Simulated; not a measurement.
# Bi2As2O8, r2SCAN: a self-consistent calculation at fixed positions

Program: an electronic-structure code (development build), plane waves with its own PAW datasets. The cell is strained, with displaced atoms. It was generated, and needn't be a real material.

## Input

Lengths are in Å, energies in eV and positions fractional. Keys for the starting density, mixing and convergence are left out.

```yaml
crystal:
  lattice:
    - [0.058985, 5.057401, -0.009151]
    - [5.12933, 0.058985, 0.0085]
    - [2.584369, 2.56873, -5.807375]
  atoms:
    - { symbol: Bi, position: [0.518412, 0.506567, 0.001305] }
    - { symbol: Bi, position: [0.253428, 0.729048, 0.511192] }
    - { symbol: As, position: [0.997173, 0.983052, 0.998585] }
    - { symbol: As, position: [0.768751, 0.236877, 0.491621] }
    - { symbol: O, position: [0.214422, 0.289529, 0.834558] }
    - { symbol: O, position: [0.041811, 0.175194, 0.339326] }
    - { symbol: O, position: [0.908518, 0.842684, 0.860528] }
    - { symbol: O, position: [0.609108, 0.463458, 0.355309] }
    - { symbol: O, position: [0.550941, 0.964301, 0.657225] }
    - { symbol: O, position: [0.705244, 0.067447, 0.17112] }
    - { symbol: O, position: [0.81237, 0.393012, 0.662569] }
    - { symbol: O, position: [0.153413, 0.789498, 0.147769] }
kpoints:
  mp_grid: { grid: [4, 4, 3], shift: [0.0, 0.0, 0.0] }
magnetization:
  spin_polarized: false
scf:
  occupations: { method: fermi_dirac }
  lower_state_search: "off"
hamiltonian:
  pseudopotentials: { kind: paw }
  xc: r2scan
basis:
  ecutwfc: 500
```

## Result

- Free energy: -39092.9124 eV per cell, -3257.7427 eV per atom (its zero depends on the PAW datasets)
- Energy extrapolated to zero smearing: -39092.9124 eV per cell
- Valence electrons: 108
- k-points at the start of the run: 26
- Spin: not polarised

Electrons near each atom are the smooth valence density's integral over a sphere (radii in Å: Bi 1.40, As 1.40, O 0.95). The spheres may overlap, only waves up to 11 Å⁻¹ are summed, and the values aren't ionic charges.

| Atom | Electrons |
|---|---|
| Bi 1 | 12.40 |
| Bi 2 | 12.37 |
| As 3 | 17.99 |
| As 4 | 18.59 |
| O 5 | 5.85 |
| O 6 | 6.09 |
| O 7 | 5.98 |
| O 8 | 5.92 |
| O 9 | 6.01 |
| O 10 | 5.84 |
| O 11 | 5.79 |
| O 12 | 5.96 |

Long-wave Fourier components of the smooth valence density, as its integral over the cell times exp(-iG·r), in electrons:

| h k l | d, Å | Re | Im |
|---|---|---|---|
| 0 0 1 | 5.807 | 0.05 | 0.20 |
| 0 1 0 | 4.697 | 6.92 | -5.58 |
| 0 1 1 | 4.685 | 5.97 | 8.37 |
| 1 0 1 | 4.642 | 6.85 | -5.86 |
| 1 0 0 | 4.630 | 7.75 | 9.77 |
| 1 1 1 | 3.643 | -1.23 | -3.82 |
| 1 -1 0 | 3.559 | 0.48 | 2.12 |
| 0 1 -1 | 3.095 | 7.80 | 10.2 |
| 1 1 2 | 3.086 | 39.4 | 0.22 |
| 1 1 0 | 3.086 | 37.7 | 0.89 |
| 0 1 2 | 3.085 | 7.27 | -2.30 |
| 1 0 2 | 3.079 | 4.32 | 7.34 |
| 1 0 -1 | 3.068 | 5.86 | -5.60 |
| 1 -1 1 | 3.042 | 37.3 | -4.63 |

This state isn't known to be the ground state.
